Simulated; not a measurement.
# Li7GeCdSn2, a composed functional: a self-consistent calculation at fixed positions

Program: an electronic-structure code (development build), plane waves with its own PAW datasets. The cell is a stack of two films. It was generated, and needn't be a real material.

## Input

Lengths are in Å, energies in eV and positions fractional. Keys for the starting density, mixing and convergence are left out.

```yaml
crystal:
  lattice:
    - [4.690794, 0.018257, 0.006698]
    - [2.329586, -4.104967, 0.006698]
    - [0.015498, -0.008946, 10.889801]
  atoms:
    - { symbol: Li, position: [0.004926, 0.320006, 0.205923] }
    - { symbol: Ge, position: [0.684362, 0.021956, 0.158153] }
    - { symbol: Cd, position: [0.273485, 0.71872, 0.050958] }
    - { symbol: Li, position: [0.295649, 0.66684, 0.304651] }
    - { symbol: Sn, position: [0.909962, 0.918082, 0.768304] }
    - { symbol: Sn, position: [0.87759, 0.918357, 0.48864] }
    - { symbol: Li, position: [0.223873, 0.290592, 0.91718] }
    - { symbol: Li, position: [0.247695, 0.22145, 0.36639] }
    - { symbol: Li, position: [0.570729, 0.5343, 0.844062] }
    - { symbol: Li, position: [0.230236, 0.268122, 0.630151] }
    - { symbol: Li, position: [0.593953, 0.556634, 0.574663] }
kpoints:
  mp_grid: { grid: [5, 5, 2], shift: [0.0, 0.5, 0.0] }
magnetization:
  spin_polarized: false
scf:
  occupations: { method: fermi_dirac }
  lower_state_search: "off"
hamiltonian:
  pseudopotentials: { kind: paw }
  xc:
    exchange: { pbe: { weight: 1.0, kappa: 0.458, mu: 0.183 } }
    correlation: lda
basis:
  ecutwfc: 420
```

## Result

- Free energy: -26104.6360 eV per cell, -2373.1487 eV per atom (its zero depends on the PAW datasets)
- Energy extrapolated to zero smearing: -26104.5832 eV per cell
- Valence electrons: 83
- k-points at the start of the run: 26
- Spin: not polarised

Electrons near each atom are the smooth valence density's integral over a sphere (radii in Å: Li 1.40, Ge 1.40, Cd 1.40, Sn 1.40). The spheres may overlap, only waves up to 11 Å⁻¹ are summed, and the values aren't ionic charges.

| Atom | Electrons |
|---|---|
| Li 1 | 2.71 |
| Ge 2 | 12.79 |
| Cd 3 | 18.83 |
| Li 4 | 2.72 |
| Sn 5 | 12.28 |
| Sn 6 | 12.33 |
| Li 7 | 2.61 |
| Li 8 | 2.71 |
| Li 9 | 2.78 |
| Li 10 | 2.59 |
| Li 11 | 2.62 |

Long-wave Fourier components of the smooth valence density, as its integral over the cell times exp(-iG·r), in electrons:

| h k l | d, Å | Re | Im |
|---|---|---|---|
| 0 0 1 | 10.890 | 11.4 | -5.50 |
| 0 0 2 | 5.445 | 6.60 | -14.7 |
| 0 1 0 | 4.114 | 19.4 | 18.9 |
| 1 0 0 | 4.089 | 7.47 | 0.70 |
| 1 1 0 | 4.061 | 18.2 | 25.7 |
| 0 1 1 | 3.851 | -5.16 | 7.08 |
| 0 1 -1 | 3.846 | -3.57 | 10.7 |
| 1 0 1 | 3.830 | -12.8 | -5.42 |
| 1 0 -1 | 3.826 | -6.00 | -22.7 |
| 1 1 1 | 3.809 | 12.0 | 0.61 |
| 1 1 -1 | 3.801 | 9.36 | -3.23 |
| 0 0 3 | 3.630 | -13.5 | -18.1 |
| 0 1 2 | 3.285 | -0.23 | 6.71 |
| 0 1 -2 | 3.280 | -10.6 | 16.8 |

This state isn't known to be the ground state.
